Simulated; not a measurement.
# Cd4As6Zr2, r2SCAN: a self-consistent calculation at fixed positions

Program: an electronic-structure code (development build), plane waves with its own PAW datasets. The cell is a known structure type with other elements put in, at an estimated volume. It was generated, and needn't be a real material.

## Input

Lengths are in Å, energies in eV and positions fractional. Keys for the starting density, mixing and convergence are left out.

```yaml
crystal:
  lattice:
    - [4.02191, 4.573992, 0.0]
    - [4.02191, -4.573992, 0.0]
    - [1.40128, 0.0, -7.451708]
  atoms:
    - { symbol: Cd, position: [0.3895, 0.1007, 0.71] }
    - { symbol: Cd, position: [0.8993, 0.6105, 0.79] }
    - { symbol: Cd, position: [0.6105, 0.8993, 0.29] }
    - { symbol: Cd, position: [0.1007, 0.3895, 0.21] }
    - { symbol: As, position: [0.1715, 0.0771, 0.0307] }
    - { symbol: As, position: [0.9229, 0.8285, 0.4693] }
    - { symbol: As, position: [0.8285, 0.9229, 0.9693] }
    - { symbol: As, position: [0.0771, 0.1715, 0.5307] }
    - { symbol: As, position: [0.7905, 0.2095, 0.75] }
    - { symbol: As, position: [0.2095, 0.7905, 0.25] }
    - { symbol: Zr, position: [0.3736, 0.6264, 0.75] }
    - { symbol: Zr, position: [0.6264, 0.3736, 0.25] }
kpoints:
  mp_grid: { grid: [3, 3, 3], shift: [0.5, 0.5, 0.0] }
magnetization:
  spin_polarized: false
scf:
  occupations: { method: fermi_dirac, width: 0.046 }
  lower_state_search: "off"
hamiltonian:
  pseudopotentials: { kind: paw }
  xc: r2scan
basis:
  ecutwfc: 500
```

## Result

- Free energy: -70642.8315 eV per cell, -5886.9026 eV per atom (its zero depends on the PAW datasets)
- Energy extrapolated to zero smearing: -70642.8037 eV per cell
- Valence electrons: 194
- k-points at the start of the run: 10
- Spin: not polarised

Electrons near each atom are the smooth valence density's integral over a sphere (radii in Å: Cd 1.40, As 1.40, Zr 1.40). The spheres may overlap, only waves up to 11 Å⁻¹ are summed, and the values aren't ionic charges.

| Atom | Electrons |
|---|---|
| Cd 1 | 19.02 |
| Cd 2 | 19.02 |
| Cd 3 | 19.02 |
| Cd 4 | 19.02 |
| As 5 | 14.37 |
| As 6 | 14.37 |
| As 7 | 14.37 |
| As 8 | 14.37 |
| As 9 | 14.38 |
| As 10 | 14.38 |
| Zr 11 | 9.78 |
| Zr 12 | 9.78 |

Long-wave Fourier components of the smooth valence density, as its integral over the cell times exp(-iG·r), in electrons:

| h k l | d, Å | Re | Im |
|---|---|---|---|
| 0 1 0 | 5.981 | 30.8 | 0.00 |
| 1 0 0 | 5.981 | 30.8 | 0.00 |
| 0 1 1 | 5.020 | 9.20 | 0.00 |
| 1 0 1 | 5.020 | -9.20 | 0.00 |
| 1 -1 0 | 4.574 | 3.00 | 0.00 |
| 0 1 -1 | 4.375 | -15.2 | 0.00 |
| 1 0 -1 | 4.375 | 15.2 | 0.00 |
| 1 1 0 | 3.953 | -23.7 | 0.00 |
| 1 -1 1 | 3.898 | 27.5 | 0.00 |
| 1 -1 -1 | 3.898 | -27.5 | 0.00 |
| 0 0 2 | 3.726 | -48.6 | 0.00 |
| 0 1 2 | 3.382 | 1.87 | 0.00 |
| 1 0 2 | 3.382 | 1.87 | 0.00 |
| 1 1 2 | 3.002 | -1.14 | 0.00 |

This state isn't known to be the ground state.
